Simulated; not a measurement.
# Se2TlNi2, r2SCAN with spin-orbit coupling: a self-consistent calculation at fixed positions

Program: an electronic-structure code (development build), plane waves with its own PAW datasets. The cell is strained, with displaced atoms. It was generated, and needn't be a real material.

## Input

Lengths are in Å, energies in eV and positions fractional. Keys for the starting density, mixing and convergence are left out.

```yaml
crystal:
  lattice:
    - [0.011975, 3.854975, -0.024788]
    - [3.757151, 0.011975, 0.011266]
    - [1.86513, 1.976233, -6.74692]
  atoms:
    - { symbol: Se, position: [0.376344, 0.333507, 0.283428] }
    - { symbol: Se, position: [0.590481, 0.698646, 0.723338] }
    - { symbol: Tl, position: [0.986062, 0.906581, 0.003663] }
    - { symbol: Ni, position: [0.816158, 0.291633, 0.516417], spin: 2, spin_axis: [0.25642, 0.2717, -0.92759] }
    - { symbol: Ni, position: [0.267572, 0.737995, 0.51385], spin: 2, spin_axis: [0.25642, 0.2717, -0.92759] }
kpoints:
  mp_grid: { grid: [5, 5, 3], shift: [0.5, 0.0, 0.5] }
magnetization:
  noncollinear: true
  spin_orbit: true
scf:
  occupations: { method: gaussian, width: 0.0429 }
hamiltonian:
  pseudopotentials: { kind: paw_fr }
  xc: r2scan
basis:
  ecutwfc: 500
```

## Result

- Free energy: -34063.7499 eV per cell, -6812.7500 eV per atom (its zero depends on the PAW datasets)
- Energy extrapolated to zero smearing: -34063.7491 eV per cell
- Valence electrons: 81
- k-points at the start of the run: 75
- Spin: spinor wavefunctions
- Total spin moment of the cell: about (0.6, 0.6, -2.0) μB

Electrons near each atom are the smooth valence density's integral over a sphere (radii in Å: Se 1.40, Tl 1.40, Ni 1.38). The spheres may overlap, only waves up to 11 Å⁻¹ are summed, and the values aren't ionic charges. The spin moments are the program's own, under a smooth weight round each atom that overlaps its neighbours', so an atom can show some of a neighbour's spin and they needn't add up to the total.

| Atom | Electrons | Spin moment (x, y, z), μB |
|---|---|---|
| Se 1 | 15.16 | 0.04, 0.04, -0.14 |
| Se 2 | 15.32 | 0.04, 0.04, -0.13 |
| Tl 3 | 11.22 | 0.01, 0.01, -0.02 |
| Ni 4 | 17.74 | 0.21, 0.23, -0.78 |
| Ni 5 | 17.81 | 0.22, 0.23, -0.81 |

Long-wave Fourier components of the smooth valence density, as the integral over the cell of the density times exp(-iG·r), in electrons:

| h k l | d, Å | Re | Im |
|---|---|---|---|
| 0 0 1 | 6.740 | -27.9 | 3.05 |
| 1 0 1 | 3.719 | -7.46 | 1.27 |
| 1 0 0 | 3.694 | -6.36 | -2.44 |
| 0 1 0 | 3.625 | -7.98 | 5.99 |
| 0 1 1 | 3.614 | -7.63 | 5.82 |
| 0 0 2 | 3.370 | 14.1 | -4.87 |
| 1 0 2 | 2.944 | 31.3 | -0.45 |
| 1 0 -1 | 2.907 | 18.8 | 3.42 |
| 0 1 -1 | 2.891 | 30.3 | 2.16 |
| 0 1 2 | 2.874 | 16.0 | 2.57 |
| 1 1 1 | 2.699 | 3.19 | 14.0 |
| 1 -1 0 | 2.682 | -2.39 | 5.14 |
| 1 1 2 | 2.510 | 22.0 | -8.76 |
| 1 -1 1 | 2.503 | 17.1 | -11.4 |

This state isn't known to be the ground state.
